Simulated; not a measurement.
# Ce2Pd6B2, PBE: a self-consistent calculation at fixed positions

Program: an electronic-structure code (development build), plane waves with its own PAW datasets. The cell is disordered. It was generated, and needn't be a real material.

## Input

Lengths are in Å, energies in eV and positions fractional. Keys for the starting density, mixing and convergence are left out.

```yaml
crystal:
  lattice:
    - [5.24714, 0.447103, -0.273717]
    - [-0.043588, 5.791329, -0.213499]
    - [0.326709, 0.137418, 5.186896]
  atoms:
    - { symbol: Ce, position: [0.977044, 0.788083, 0.0953] }
    - { symbol: Ce, position: [0.080481, 0.154091, 0.523598] }
    - { symbol: Pd, position: [0.608719, 0.095385, 0.871828] }
    - { symbol: Pd, position: [0.545495, 0.969649, 0.348886] }
    - { symbol: Pd, position: [0.321727, 0.449148, 0.86104] }
    - { symbol: Pd, position: [0.669347, 0.353714, 0.23974] }
    - { symbol: Pd, position: [0.772476, 0.465868, 0.800143] }
    - { symbol: Pd, position: [0.340939, 0.616406, 0.438569] }
    - { symbol: B, position: [0.198529, 0.149266, 0.034368] }
    - { symbol: B, position: [0.428295, 0.803587, 0.987066] }
kpoints:
  mp_grid: { grid: [4, 3, 4], shift: [0.5, 0.5, 0.0] }
magnetization:
  spin_polarized: false
scf:
  occupations: { method: fermi_dirac }
  lower_state_search: "off"
hamiltonian:
  pseudopotentials: { kind: paw }
  xc: pbe
basis:
  ecutwfc: 420
```

## Result

- Free energy: -55297.5968 eV per cell, -5529.7597 eV per atom (its zero depends on the PAW datasets)
- Energy extrapolated to zero smearing: -55297.4381 eV per cell
- Valence electrons: 138
- k-points at the start of the run: 24
- Spin: not polarised

Electrons near each atom are the smooth valence density's integral over a sphere (radii in Å: Ce 1.40, Pd 1.40, B 1.15). The spheres may overlap, only waves up to 11 Å⁻¹ are summed, and the values aren't ionic charges.

| Atom | Electrons |
|---|---|
| Ce 1 | 9.68 |
| Ce 2 | 9.56 |
| Pd 3 | 17.87 |
| Pd 4 | 17.69 |
| Pd 5 | 17.89 |
| Pd 6 | 17.67 |
| Pd 7 | 17.66 |
| Pd 8 | 17.57 |
| B 9 | 2.74 |
| B 10 | 2.76 |

Long-wave Fourier components of the smooth valence density, as its integral over the cell times exp(-iG·r), in electrons:

| h k l | d, Å | Re | Im |
|---|---|---|---|
| 0 1 0 | 5.777 | -13.8 | -14.6 |
| 1 0 0 | 5.256 | -32.6 | 9.87 |
| 0 0 1 | 5.198 | 6.28 | 0.00 |
| 1 1 0 | 4.051 | 12.8 | 12.8 |
| 0 1 -1 | 3.887 | -14.4 | 5.04 |
| 0 1 1 | 3.841 | 5.99 | -22.7 |
| 1 -1 0 | 3.743 | -19.9 | 3.05 |
| 1 0 1 | 3.722 | 3.90 | 19.1 |
| 1 0 -1 | 3.671 | 0.57 | 5.83 |
| 1 1 1 | 3.199 | -7.12 | 7.57 |
| 1 1 -1 | 3.192 | -2.55 | 21.9 |
| 1 -1 1 | 3.063 | -0.63 | -10.0 |
| 1 -1 -1 | 3.012 | 2.65 | -23.8 |
| 0 2 0 | 2.888 | 25.4 | 2.31 |

This state isn't known to be the ground state.
